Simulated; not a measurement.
# Ga2Ge2Li2, r2SCAN: a self-consistent calculation at fixed positions

Program: an electronic-structure code (development build), plane waves with its own PAW datasets. The cell is disordered. It was generated, and needn't be a real material.

## Input

Lengths are in Å, energies in eV and positions fractional. Keys for the starting density, mixing and convergence are left out.

```yaml
crystal:
  lattice:
    - [5.283089, 1.065012, -0.45156]
    - [-0.465006, 4.081486, 0.387645]
    - [0.817387, -0.175332, 4.858329]
  atoms:
    - { symbol: Ga, position: [0.921859, 0.266703, 0.939084] }
    - { symbol: Ga, position: [0.546618, 0.664621, 0.785222] }
    - { symbol: Ge, position: [0.106556, 0.823822, 0.621676] }
    - { symbol: Ge, position: [0.152597, 0.729505, 0.122817] }
    - { symbol: Li, position: [0.554826, 0.989318, 0.237935] }
    - { symbol: Li, position: [0.86495, 0.364668, 0.438172] }
kpoints:
  mp_grid: { grid: [4, 5, 4], shift: [0.5, 0.5, 0.0] }
magnetization:
  spin_polarized: false
scf:
  occupations: { method: gaussian, width: 0.2316 }
  lower_state_search: "off"
hamiltonian:
  pseudopotentials: { kind: paw }
  xc: r2scan
basis:
  ecutwfc: 500
```

## Result

- Free energy: -16596.0944 eV per cell, -2766.0157 eV per atom (its zero depends on the PAW datasets)
- Energy extrapolated to zero smearing: -16596.0655 eV per cell
- Valence electrons: 60
- k-points at the start of the run: 40
- Spin: not polarised

Electrons near each atom are the smooth valence density's integral over a sphere (radii in Å: Ga 1.40, Ge 1.40, Li 1.40). The spheres may overlap, only waves up to 11 Å⁻¹ are summed, and the values aren't ionic charges.

| Atom | Electrons |
|---|---|
| Ga 1 | 12.15 |
| Ga 2 | 11.95 |
| Ge 3 | 13.08 |
| Ge 4 | 13.14 |
| Li 5 | 2.63 |
| Li 6 | 3.01 |

Long-wave Fourier components of the smooth valence density, as the integral over the cell of the density times exp(-iG·r), in electrons:

| h k l | d, Å | Re | Im |
|---|---|---|---|
| 1 0 0 | 5.379 | 15.1 | -6.30 |
| 0 0 1 | 4.914 | 10.7 | 11.7 |
| 0 1 0 | 4.112 | -2.19 | 18.3 |
| 1 0 1 | 3.761 | -1.92 | -0.98 |
| 1 0 -1 | 3.508 | 7.72 | 5.27 |
| 1 1 0 | 3.390 | 21.4 | -8.54 |
| 0 1 1 | 3.206 | -8.81 | -7.38 |
| 1 -1 0 | 3.155 | -12.9 | 0.45 |
| 0 1 -1 | 3.103 | -0.74 | -2.48 |
| 1 1 1 | 2.889 | 15.1 | -0.13 |
| 1 1 -1 | 2.702 | -10.4 | -11.7 |
| 2 0 0 | 2.689 | 11.9 | -14.2 |
| 1 -1 1 | 2.674 | -10.3 | 22.0 |
| 1 -1 -1 | 2.637 | -1.73 | 0.29 |

This state isn't known to be the ground state.
